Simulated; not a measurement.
# PdCoO2, HSE06: a self-consistent calculation at fixed positions

Program: an electronic-structure code (development build), plane waves with its own PAW datasets. The cell matches entry 4515175 of the Crystallography Open Database, at 0.996 times its volume per atom.

## Input

Lengths are in Å, energies in eV and positions fractional. Keys for the starting density, mixing and convergence are left out.

```yaml
crystal:
  lattice:
    - [1.420586, 2.460526, 0.0]
    - [-1.420586, 2.460526, 0.0]
    - [0.0, -1.64035, 5.951983]
  atoms:
    - { symbol: Pd, position: [0.0, 0.0, 0.0], spin: 1.0 }
    - { symbol: Co, position: [0.5, 0.5, 0.5], spin: -3.0 }
    - { symbol: O, position: [0.11215, 0.11215, 0.33645], spin: 0.0 }
    - { symbol: O, position: [0.88785, 0.88785, 0.66355], spin: 0.0 }
kpoints:
  mp_grid: { grid: [5, 5, 2], shift: [0, 0, 0] }
magnetization:
  spin_polarized: true
scf:
  occupations: { method: fermi_dirac }
hamiltonian:
  pseudopotentials: { kind: paw }
  xc: hse06
basis:
  ecutwfc: 420
```

## Result

The hybrid ran on the mesh above. Its free energy and density were then corrected to a 7×7×3 mesh, by adding the change that a PBE run showed between the two meshes.

- Free energy: -13232.9577 eV per cell, -3308.2394 eV per atom (its zero depends on the PAW datasets)
- Valence electrons: 47
- k-points at the start of the run: 18
- Spin: collinear
- Total spin moment of the cell: about -0.4 μB

Electrons near each atom are the smooth valence density's integral over a sphere (radii in Å: Pd 1.40, Co 1.39, O 0.95). The spheres may overlap, only waves up to 11 Å⁻¹ are summed, and the values aren't ionic charges. The spin moments are the program's own, from other spheres that don't overlap.

| Atom | Electrons | Spin moment, μB |
|---|---|---|
| Pd 1 | 17.41 | -0.29 |
| Co 2 | 17.91 | 0.00 |
| O 3 | 5.79 | -0.01 |
| O 4 | 5.79 | -0.01 |

Long-wave Fourier components of the smooth valence density, as its integral over the cell times exp(-iG·r), in electrons:

| h k l | d, Å | Re | Im |
|---|---|---|---|
| 0 0 1 | 5.952 | -5.30 | 0.00 |
| 0 0 2 | 2.976 | 19.9 | 0.00 |
| 1 0 0 | 2.438 | 4.17 | 0.00 |
| 1 1 -1 | 2.438 | 4.17 | 0.00 |
| 0 1 0 | 2.438 | 4.17 | 0.00 |
| 1 0 -1 | 2.372 | 21.3 | 0.00 |
| 1 1 0 | 2.372 | 21.3 | 0.00 |
| 0 1 -1 | 2.372 | 21.3 | 0.00 |
| 1 0 1 | 2.155 | 12.1 | 0.00 |
| 1 1 -2 | 2.155 | 12.1 | 0.00 |
| 0 1 1 | 2.155 | 12.1 | 0.00 |
| 0 1 -2 | 2.026 | -7.74 | 0.00 |
| 1 0 -2 | 2.026 | -7.74 | 0.00 |
| 1 1 1 | 2.026 | -7.74 | 0.00 |

This state isn't known to be the ground state. A hybrid can settle in a wrong state on a partly filled d or f shell, so these values are doubtful.
